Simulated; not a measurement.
# Br2CuClO2, PBE with spin-orbit coupling: a self-consistent calculation at fixed positions

Program: an electronic-structure code (development build), plane waves with its own PAW datasets. The cell is a known structure type with other elements put in, then strained and with its atoms displaced. It was generated, and needn't be a real material.

## Input

Lengths are in Å, energies in eV and positions fractional. Keys for the starting density, mixing and convergence are left out.

```yaml
crystal:
  lattice:
    - [2.103092, 3.55165, 0.060763]
    - [-2.12036, 3.56162, -0.188148]
    - [0.56168, -2.535348, 9.884781]
  atoms:
    - { symbol: Br, position: [0.249303, 0.254266, 0.766582] }
    - { symbol: Br, position: [0.748695, 0.740522, 0.233415] }
    - { symbol: Cu, position: [0.502943, 0.488411, 0.49629], spin: 1, spin_axis: [0.05496, -0.24807, 0.96718] }
    - { symbol: Cl, position: [0.999234, 0.00186, 0.000968] }
    - { symbol: O, position: [0.433992, 0.433289, 0.311282] }
    - { symbol: O, position: [0.564875, 0.564778, 0.690126] }
kpoints:
  mp_grid: { grid: [5, 5, 2], shift: [0.5, 0.5, 0.5] }
magnetization:
  noncollinear: true
  spin_orbit: true
scf:
  occupations: { method: fermi_dirac }
hamiltonian:
  pseudopotentials: { kind: paw_fr }
  xc: pbe
total_charge: 1
basis:
  ecutwfc: 420
```

## Result

- Free energy: -14400.4874 eV per cell, -2400.0812 eV per atom (its zero depends on the PAW datasets)
- Energy extrapolated to zero smearing: -14400.3836 eV per cell
- Valence electrons: 51
- k-points at the start of the run: 50
- Spin: spinor wavefunctions, with every site's spin moment under 0.01 μB

Electrons near each atom are the smooth valence density's integral over a sphere (radii in Å: Br 1.40, Cu 1.40, Cl 1.28, O 0.95). The spheres may overlap, only waves up to 11 Å⁻¹ are summed, and the values aren't ionic charges.

| Atom | Electrons |
|---|---|
| Br 1 | 5.49 |
| Br 2 | 5.50 |
| Cu 3 | 18.59 |
| Cl 4 | 5.81 |
| O 5 | 5.31 |
| O 6 | 5.28 |

Long-wave Fourier components of the smooth valence density, as its integral over the cell times exp(-iG·r), in electrons:

| h k l | d, Å | Re | Im |
|---|---|---|---|
| 0 0 1 | 9.788 | -14.7 | -0.45 |
| 0 0 2 | 4.894 | 5.10 | 0.79 |
| 1 0 0 | 3.624 | -20.1 | 0.27 |
| 0 1 -1 | 3.615 | 19.4 | 0.69 |
| 0 1 0 | 3.544 | -20.2 | -1.22 |
| 1 1 -1 | 3.544 | -20.5 | -0.61 |
| 1 0 -1 | 3.446 | 19.3 | -0.58 |
| 1 1 0 | 3.429 | 18.9 | 0.71 |
| 1 0 1 | 3.353 | 25.0 | 0.12 |
| 0 0 3 | 3.263 | -4.61 | -1.22 |
| 0 1 -2 | 3.256 | -8.63 | -0.34 |
| 1 1 -2 | 3.244 | 24.8 | 0.26 |
| 0 1 1 | 3.107 | 23.5 | 1.43 |
| 1 1 1 | 2.996 | -8.05 | -1.16 |

This state isn't known to be the ground state.
